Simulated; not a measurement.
# Ba2Br8La2, a composed functional: a self-consistent calculation at fixed positions

Program: an electronic-structure code (development build), plane waves with its own PAW datasets. The cell is a known structure type with other elements put in, at an estimated volume, with no exact symmetry. It was generated, and needn't be a real material.

## Input

Lengths are in Å, energies in eV and positions fractional. Keys for the starting density, mixing and convergence are left out.

```yaml
crystal:
  lattice:
    - [-1.70041176, 0.10200986, 8.16208702]
    - [6.84151357, 0.03592261, 0.0504909]
    - [2.60698655, 6.9560545, 4.20176132]
  atoms:
    - { symbol: Ba, position: [0.375601, 0.607449, 0.25635] }
    - { symbol: Ba, position: [0.616622, 0.347711, 0.737019] }
    - { symbol: Br, position: [0.322399, 0.634835, 0.877274] }
    - { symbol: Br, position: [0.761141, 0.996382, 0.884334] }
    - { symbol: Br, position: [0.64059, 0.331862, 0.14274] }
    - { symbol: Br, position: [0.229657, 0.987286, 0.128155] }
    - { symbol: Br, position: [0.956716, 0.385298, 0.357766] }
    - { symbol: Br, position: [0.68359, 0.750324, 0.345439] }
    - { symbol: Br, position: [0.037891, 0.637748, 0.65639] }
    - { symbol: Br, position: [0.312007, 0.226343, 0.631799] }
    - { symbol: La, position: [0.980122, 0.74459, 0.007744] }
    - { symbol: La, position: [0.010214, 0.252147, 0.000997] }
kpoints:
  mp_grid: { grid: [3, 3, 3], shift: [0.5, 0.0, 0.0] }
magnetization:
  spin_polarized: false
scf:
  occupations: { method: gaussian, width: 0.0608 }
  lower_state_search: "off"
hamiltonian:
  pseudopotentials: { kind: paw }
  xc: { exchange: { rpbe: 0.42, rpw86: 0.58 }, correlation: lyp }
basis:
  ecutwfc: 420
```

## Result

- Free energy: -46994.1118 eV per cell, -3916.1760 eV per atom (its zero depends on the PAW datasets)
- Energy extrapolated to zero smearing: -46994.1118 eV per cell
- Valence electrons: 98
- k-points at the start of the run: 14
- Spin: not polarised

Electrons near each atom are the smooth valence density's integral over a sphere (radii in Å: Ba 1.40, Br 1.40, La 1.40). The spheres may overlap, only waves up to 11 Å⁻¹ are summed, and the values aren't ionic charges.

| Atom | Electrons |
|---|---|
| Ba 1 | 7.37 |
| Ba 2 | 7.36 |
| Br 3 | 6.21 |
| Br 4 | 6.20 |
| Br 5 | 6.17 |
| Br 6 | 6.18 |
| Br 7 | 6.17 |
| Br 8 | 6.20 |
| Br 9 | 6.13 |
| Br 10 | 6.16 |
| La 11 | 8.33 |
| La 12 | 8.31 |

Long-wave Fourier components of the smooth valence density, as its integral over the cell times exp(-iG·r), in electrons:

| h k l | d, Å | Re | Im |
|---|---|---|---|
| 1 0 1 | 7.114 | 10.5 | 1.01 |
| 1 0 0 | 6.945 | 7.89 | -0.33 |
| 0 0 1 | 6.885 | 18.6 | -1.56 |
| 0 1 1 | 6.068 | 14.5 | 2.84 |
| 0 1 0 | 5.993 | -12.4 | -0.83 |
| 1 -1 0 | 5.772 | -1.97 | -1.52 |
| 1 1 1 | 4.746 | -3.19 | 1.39 |
| 1 -1 1 | 4.436 | 3.96 | 0.08 |
| 1 -1 -1 | 4.411 | -6.58 | 3.27 |
| 2 0 1 | 4.086 | 4.46 | -0.57 |
| 1 0 2 | 4.050 | 8.14 | -0.16 |
| 1 1 2 | 3.958 | -7.67 | -2.38 |
| 1 0 -1 | 3.956 | 6.75 | -0.55 |
| 1 1 0 | 3.859 | 5.51 | 3.04 |

This state isn't known to be the ground state.
